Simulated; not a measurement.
# BO4GeLi, r2SCAN: a self-consistent calculation at fixed positions

Program: an electronic-structure code (development build), plane waves with its own PAW datasets. The cell is strained, with displaced atoms. It was generated, and needn't be a real material.

## Input

Lengths are in Å, energies in eV and positions fractional. Keys for the starting density, mixing and convergence are left out.

```yaml
crystal:
  lattice:
    - [0.007678, 4.596698, -0.010402]
    - [4.571713, 0.007678, 0.003719]
    - [2.286845, 2.310161, -3.516027]
  atoms:
    - { symbol: B, position: [0.741427, 0.240222, 0.520475] }
    - { symbol: O, position: [0.418878, 0.301835, 0.742811] }
    - { symbol: O, position: [0.699168, 0.149318, 0.253516] }
    - { symbol: O, position: [0.84595, 0.964815, 0.731534] }
    - { symbol: O, position: [0.045463, 0.590308, 0.255818] }
    - { symbol: Ge, position: [0.998431, 0.004881, 0.006761] }
    - { symbol: Li, position: [0.497677, 0.500242, 0.989987] }
kpoints:
  mp_grid: { grid: [5, 5, 5], shift: [0.0, 0.0, 0.0] }
magnetization:
  spin_polarized: false
scf:
  occupations: { method: cold, width: 0.1435 }
  lower_state_search: "off"
hamiltonian:
  pseudopotentials: { kind: paw }
  xc: r2scan
basis:
  ecutwfc: 500
```

## Result

- Free energy: -6943.9594 eV per cell, -991.9942 eV per atom (its zero depends on the PAW datasets)
- Energy extrapolated to zero smearing: -6943.9594 eV per cell
- Valence electrons: 44
- k-points at the start of the run: 63
- Spin: not polarised

Electrons near each atom are the smooth valence density's integral over a sphere (radii in Å: B 1.15, O 0.95, Ge 1.40, Li 1.40). The spheres may overlap, only waves up to 11 Å⁻¹ are summed, and the values aren't ionic charges.

| Atom | Electrons |
|---|---|
| B 1 | 4.49 |
| O 2 | 5.91 |
| O 3 | 5.88 |
| O 4 | 5.89 |
| O 5 | 5.84 |
| Ge 6 | 14.73 |
| Li 7 | 3.32 |

Long-wave Fourier components of the smooth valence density, as the integral over the cell of the density times exp(-iG·r), in electrons:

| h k l | d, Å | Re | Im |
|---|---|---|---|
| 1 0 1 | 3.854 | 9.81 | -7.32 |
| 1 0 0 | 3.838 | 10.1 | 6.70 |
| 0 1 0 | 3.835 | 10.6 | -6.89 |
| 0 1 1 | 3.829 | 10.5 | 5.25 |
| 0 0 1 | 3.513 | 9.75 | -0.18 |
| 1 1 1 | 3.247 | 8.73 | -0.13 |
| 1 -1 0 | 3.236 | 8.37 | 0.63 |
| 1 1 2 | 2.387 | 11.0 | -14.2 |
| 1 -1 1 | 2.385 | 10.5 | 12.7 |
| 1 1 0 | 2.382 | 11.1 | 13.1 |
| 1 -1 -1 | 2.375 | 10.2 | -12.2 |
| 2 0 1 | 2.298 | -0.18 | 0.02 |
| 0 2 1 | 2.286 | -0.40 | -0.90 |
| 1 0 2 | 2.090 | 5.51 | -3.58 |

This state isn't known to be the ground state.
